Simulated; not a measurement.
# WBr, revPBE +U: a self-consistent calculation at fixed positions

Program: an electronic-structure code (development build), plane waves with its own PAW datasets. The cell is a known structure type with other elements put in, at an estimated volume. It was generated, and needn't be a real material.

## Input

Lengths are in Å, energies in eV and positions fractional. Keys for the starting density, mixing and convergence are left out.

```yaml
crystal:
  lattice:
    - [0.0, 3.146029, 3.146029]
    - [3.146029, 0.0, 3.146029]
    - [3.146029, 3.146029, 0.0]
  atoms:
    - { symbol: W, position: [0.0, 0.0, 0.0] }
    - { symbol: Br, position: [0.5, 0.5, 0.5] }
kpoints:
  mp_grid: { grid: [5, 5, 5], shift: [0.0, 0.0, 0.0] }
magnetization:
  spin_polarized: false
scf:
  occupations: { method: fermi_dirac, width: 0.0414 }
  lower_state_search: "off"
hamiltonian:
  pseudopotentials: { kind: paw }
  xc: revpbe
  hubbard:
    projectors: all-electron-ortho-atomic
    sites: [{ species: Br, l: p, u_eff: 6.85 }]
basis:
  ecutwfc: 420
```

## Result

- Free energy: -13172.9375 eV per cell, -6586.4687 eV per atom (its zero depends on the PAW datasets)
- Energy extrapolated to zero smearing: -13172.9000 eV per cell
- Valence electrons: 21
- k-points at the start of the run: 10
- Spin: not polarised

Electrons near each atom are the smooth valence density's integral over a sphere (radii in Å: W 1.40, Br 1.40). The spheres may overlap, only waves up to 11 Å⁻¹ are summed, and the values aren't ionic charges.

| Atom | Electrons |
|---|---|
| W 1 | 11.72 |
| Br 2 | 6.09 |

Eigenvalues of the Hubbard occupation matrices (for one spin):

- Br 2 4p: 0.91 0.91 0.91

Long-wave Fourier components of the smooth valence density, as its integral over the cell times exp(-iG·r), in electrons:

| h k l | d, Å | Re | Im |
|---|---|---|---|
| 0 1 0 | 3.633 | 4.84 | 0.00 |
| 1 0 0 | 3.633 | 4.84 | 0.00 |
| 0 0 1 | 3.633 | 4.84 | 0.00 |
| 1 1 1 | 3.633 | 4.84 | 0.00 |
| 0 1 1 | 3.146 | 10.7 | 0.00 |
| 1 0 1 | 3.146 | 10.7 | 0.00 |
| 1 1 0 | 3.146 | 10.7 | 0.00 |
| 1 -1 0 | 2.225 | 6.17 | 0.00 |
| 0 1 -1 | 2.225 | 6.17 | 0.00 |
| 1 0 -1 | 2.225 | 6.17 | 0.00 |
| 1 1 2 | 2.225 | 6.17 | 0.00 |
| 1 2 1 | 2.225 | 6.17 | 0.00 |
| 2 1 1 | 2.225 | 6.17 | 0.00 |
| 0 1 2 | 1.897 | 3.09 | 0.00 |

This state isn't known to be the ground state.
